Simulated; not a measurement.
# Tl2Bi2S4, r2SCAN with spin-orbit coupling: a self-consistent calculation at fixed positions

Program: an electronic-structure code (development build), plane waves with its own PAW datasets. The cell is strained, with displaced atoms. It was generated, and needn't be a real material.

## Input

Lengths are in Å, energies in eV and positions fractional. Keys for the starting density, mixing and convergence are left out.

```yaml
crystal:
  lattice:
    - [6.252889, 3.619141, -0.009887]
    - [-2.080593, 3.612726, -0.003379]
    - [2.078516, 1.196112, 7.403434]
  atoms:
    - { symbol: Tl, position: [0.995825, 0.510393, 0.504514] }
    - { symbol: Tl, position: [0.498109, 0.997991, 0.498987] }
    - { symbol: Bi, position: [0.999517, 0.985688, 0.992267] }
    - { symbol: Bi, position: [0.500678, 0.498142, 0.000735] }
    - { symbol: S, position: [0.233521, 0.504534, 0.786921] }
    - { symbol: S, position: [0.735435, 0.013458, 0.785448] }
    - { symbol: S, position: [0.25787, 0.996655, 0.215352] }
    - { symbol: S, position: [0.755468, 0.495681, 0.214849] }
kpoints:
  mp_grid: { grid: [3, 4, 3], shift: [0.5, 0.5, 0.5] }
magnetization:
  noncollinear: true
  spin_orbit: true
scf:
  occupations: { method: fermi_dirac, width: 0.0913 }
hamiltonian:
  pseudopotentials: { kind: paw_fr }
  xc: r2scan
basis:
  ecutwfc: 500
```

## Result

- Free energy: -51231.1704 eV per cell, -6403.8963 eV per atom (its zero depends on the PAW datasets)
- Energy extrapolated to zero smearing: -51231.1700 eV per cell
- Valence electrons: 80
- k-points at the start of the run: 18
- Spin: spinor wavefunctions, with every site's spin moment under 0.01 μB

Electrons near each atom are the smooth valence density's integral over a sphere (radii in Å: Tl 1.40, Bi 1.40, S 1.32). The spheres may overlap, only waves up to 11 Å⁻¹ are summed, and the values aren't ionic charges.

| Atom | Electrons |
|---|---|
| Tl 1 | 11.16 |
| Tl 2 | 11.16 |
| Bi 3 | 12.62 |
| Bi 4 | 12.62 |
| S 5 | 5.22 |
| S 6 | 5.22 |
| S 7 | 5.20 |
| S 8 | 5.21 |

Long-wave Fourier components of the smooth valence density, as the integral over the cell of the density times exp(-iG·r), in electrons:

| h k l | d, Å | Re | Im |
|---|---|---|---|
| 0 0 1 | 7.407 | 8.03 | 0.79 |
| 1 0 0 | 6.876 | -0.02 | 0.26 |
| 1 0 1 | 6.049 | -0.03 | 1.06 |
| 1 0 -1 | 4.410 | 0.02 | -1.07 |
| 0 1 0 | 4.169 | -0.03 | 1.26 |
| 1 0 2 | 3.781 | 0.05 | 0.64 |
| 0 0 2 | 3.703 | 22.8 | 0.55 |
| 0 1 -1 | 3.635 | -0.23 | -0.16 |
| 0 1 1 | 3.631 | 0.00 | 0.23 |
| 1 1 0 | 3.569 | 1.69 | 1.02 |
| 2 0 1 | 3.564 | 0.97 | -0.12 |
| 1 -1 0 | 3.561 | 0.62 | -1.71 |
| 2 0 0 | 3.438 | 20.8 | -0.13 |
| 1 1 1 | 3.434 | 20.7 | 0.89 |

This state isn't known to be the ground state.
